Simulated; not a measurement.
# Bi6Ge6O4, r2SCAN: a self-consistent calculation at fixed positions

Program: an electronic-structure code (development build), plane waves with its own PAW datasets. The cell is a known structure type with other elements put in, at an estimated volume. It was generated, and needn't be a real material.

## Input

Lengths are in Å, energies in eV and positions fractional. Keys for the starting density, mixing and convergence are left out.

```yaml
crystal:
  lattice:
    - [0.0, 3.951692, 0.0]
    - [3.951692, 0.0, 0.0]
    - [1.975846, 1.975846, -20.561556]
  atoms:
    - { symbol: Bi, position: [0.05699, 0.05699, 0.88602] }
    - { symbol: Bi, position: [0.94301, 0.94301, 0.11398] }
    - { symbol: Bi, position: [0.20865, 0.20865, 0.5827] }
    - { symbol: Bi, position: [0.79135, 0.79135, 0.4173] }
    - { symbol: Bi, position: [0.38245, 0.38245, 0.2351] }
    - { symbol: Bi, position: [0.61755, 0.61755, 0.7649] }
    - { symbol: Ge, position: [0.14595, 0.14595, 0.7081] }
    - { symbol: Ge, position: [0.85405, 0.85405, 0.2919] }
    - { symbol: Ge, position: [0.287, 0.287, 0.426] }
    - { symbol: Ge, position: [0.713, 0.713, 0.574] }
    - { symbol: Ge, position: [0.47748, 0.47748, 0.04504] }
    - { symbol: Ge, position: [0.52252, 0.52252, 0.95496] }
    - { symbol: O, position: [0.5852, 0.0852, 0.8296] }
    - { symbol: O, position: [0.0852, 0.5852, 0.8296] }
    - { symbol: O, position: [0.4148, 0.9148, 0.1704] }
    - { symbol: O, position: [0.9148, 0.4148, 0.1704] }
kpoints:
  mp_grid: { grid: [5, 5, 1], shift: [0.0, 0.0, 0.5] }
magnetization:
  spin_polarized: false
scf:
  occupations: { method: fermi_dirac }
  lower_state_search: "off"
hamiltonian:
  pseudopotentials: { kind: paw }
  xc: r2scan
basis:
  ecutwfc: 500
```

## Result

- Free energy: -102544.7267 eV per cell, -6409.0454 eV per atom (its zero depends on the PAW datasets)
- Energy extrapolated to zero smearing: -102544.6013 eV per cell
- Valence electrons: 198
- k-points at the start of the run: 9
- Spin: not polarised

Electrons near each atom are the smooth valence density's integral over a sphere (radii in Å: Bi 1.40, Ge 1.40, O 0.95). The spheres may overlap, only waves up to 11 Å⁻¹ are summed, and the values aren't ionic charges.

| Atom | Electrons |
|---|---|
| Bi 1 | 12.74 |
| Bi 2 | 12.74 |
| Bi 3 | 13.00 |
| Bi 4 | 13.00 |
| Bi 5 | 12.65 |
| Bi 6 | 12.65 |
| Ge 7 | 12.82 |
| Ge 8 | 12.82 |
| Ge 9 | 12.79 |
| Ge 10 | 12.79 |
| Ge 11 | 13.62 |
| Ge 12 | 13.62 |
| O 13 | 5.67 |
| O 14 | 5.67 |
| O 15 | 5.67 |
| O 16 | 5.67 |

Long-wave Fourier components of the smooth valence density, as its integral over the cell times exp(-iG·r), in electrons:

| h k l | d, Å | Re | Im |
|---|---|---|---|
| 0 0 1 | 20.562 | 5.47 | 0.00 |
| 0 0 2 | 10.281 | -6.52 | 0.00 |
| 0 0 3 | 6.854 | -13.5 | 0.00 |
| 0 0 4 | 5.140 | -5.72 | 0.00 |
| 0 0 5 | 4.112 | 17.8 | 0.00 |
| 0 1 0 | 3.934 | -4.67 | 0.00 |
| 0 1 1 | 3.934 | -4.67 | 0.00 |
| 1 0 0 | 3.934 | -4.67 | 0.00 |
| 1 0 1 | 3.934 | -4.67 | 0.00 |
| 0 1 2 | 3.797 | -19.0 | 0.00 |
| 0 1 -1 | 3.797 | -19.0 | 0.00 |
| 1 0 2 | 3.797 | -19.0 | 0.00 |
| 1 0 -1 | 3.797 | -19.0 | 0.00 |
| 0 1 -2 | 3.562 | -8.53 | 0.00 |

This state isn't known to be the ground state.
